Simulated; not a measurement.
# Pt4Sb4Na4, a composed functional: a self-consistent calculation at fixed positions

Program: an electronic-structure code (development build), plane waves with its own PAW datasets. The cell is a known structure type with other elements put in, at an estimated volume. It was generated, and needn't be a real material.

## Input

Lengths are in Å, energies in eV and positions fractional. Keys for the starting density, mixing and convergence are left out.

```yaml
crystal:
  lattice:
    - [6.881592, 0.0, 0.0]
    - [0.0, 6.881592, 0.0]
    - [0.0, 0.0, 6.881592]
  atoms:
    - { symbol: Pt, position: [0.0, 0.0, 0.0] }
    - { symbol: Pt, position: [0.5, 0.0, 0.5] }
    - { symbol: Pt, position: [0.5, 0.5, 0.0] }
    - { symbol: Pt, position: [0.0, 0.5, 0.5] }
    - { symbol: Sb, position: [0.374, 0.374, 0.374] }
    - { symbol: Sb, position: [0.126, 0.626, 0.874] }
    - { symbol: Sb, position: [0.874, 0.126, 0.626] }
    - { symbol: Sb, position: [0.626, 0.874, 0.126] }
    - { symbol: Na, position: [0.62, 0.62, 0.62] }
    - { symbol: Na, position: [0.88, 0.38, 0.12] }
    - { symbol: Na, position: [0.12, 0.88, 0.38] }
    - { symbol: Na, position: [0.38, 0.12, 0.88] }
kpoints:
  mp_grid: { grid: [3, 3, 3], shift: [0.5, 0.5, 0.5] }
magnetization:
  spin_polarized: false
scf:
  occupations: { method: fermi_dirac }
  lower_state_search: "off"
hamiltonian:
  pseudopotentials: { kind: paw }
  xc: { exchange: { rpbe: 0.45, slater: 0.55 }, correlation: pbe }
basis:
  ecutwfc: 420
```

## Result

- Free energy: -80681.2463 eV per cell, -6723.4372 eV per atom (its zero depends on the PAW datasets)
- Energy extrapolated to zero smearing: -80681.1120 eV per cell
- Valence electrons: 168
- k-points at the start of the run: 4
- Spin: not polarised

Electrons near each atom are the smooth valence density's integral over a sphere (radii in Å: Pt 1.40, Sb 1.40, Na 1.40). The spheres may overlap, only waves up to 11 Å⁻¹ are summed, and the values aren't ionic charges.

| Atom | Electrons |
|---|---|
| Pt 1 | 16.81 |
| Pt 2 | 16.81 |
| Pt 3 | 16.81 |
| Pt 4 | 16.81 |
| Sb 5 | 12.89 |
| Sb 6 | 12.89 |
| Sb 7 | 12.89 |
| Sb 8 | 12.89 |
| Na 9 | 8.36 |
| Na 10 | 8.36 |
| Na 11 | 8.36 |
| Na 12 | 8.36 |

Long-wave Fourier components of the smooth valence density, as its integral over the cell times exp(-iG·r), in electrons:

| h k l | d, Å | Re | Im |
|---|---|---|---|
| 0 1 1 | 4.866 | 0.00 | 8.22 |
| 0 1 -1 | 4.866 | 0.00 | 8.22 |
| 1 0 1 | 4.866 | 0.00 | 8.22 |
| 1 0 -1 | 4.866 | 0.00 | -8.22 |
| 1 1 0 | 4.866 | 0.00 | 8.22 |
| 1 -1 0 | 4.866 | 0.00 | 8.22 |
| 1 1 1 | 3.973 | 27.3 | 6.03 |
| 1 1 -1 | 3.973 | 27.3 | -6.03 |
| 1 -1 1 | 3.973 | 27.3 | -6.03 |
| 1 -1 -1 | 3.973 | 27.3 | 6.03 |
| 0 0 2 | 3.441 | 50.0 | 0.00 |
| 0 2 0 | 3.441 | 50.0 | 0.00 |
| 2 0 0 | 3.441 | 50.0 | 0.00 |
| 0 1 2 | 3.078 | 0.00 | -5.59 |

This state isn't known to be the ground state.
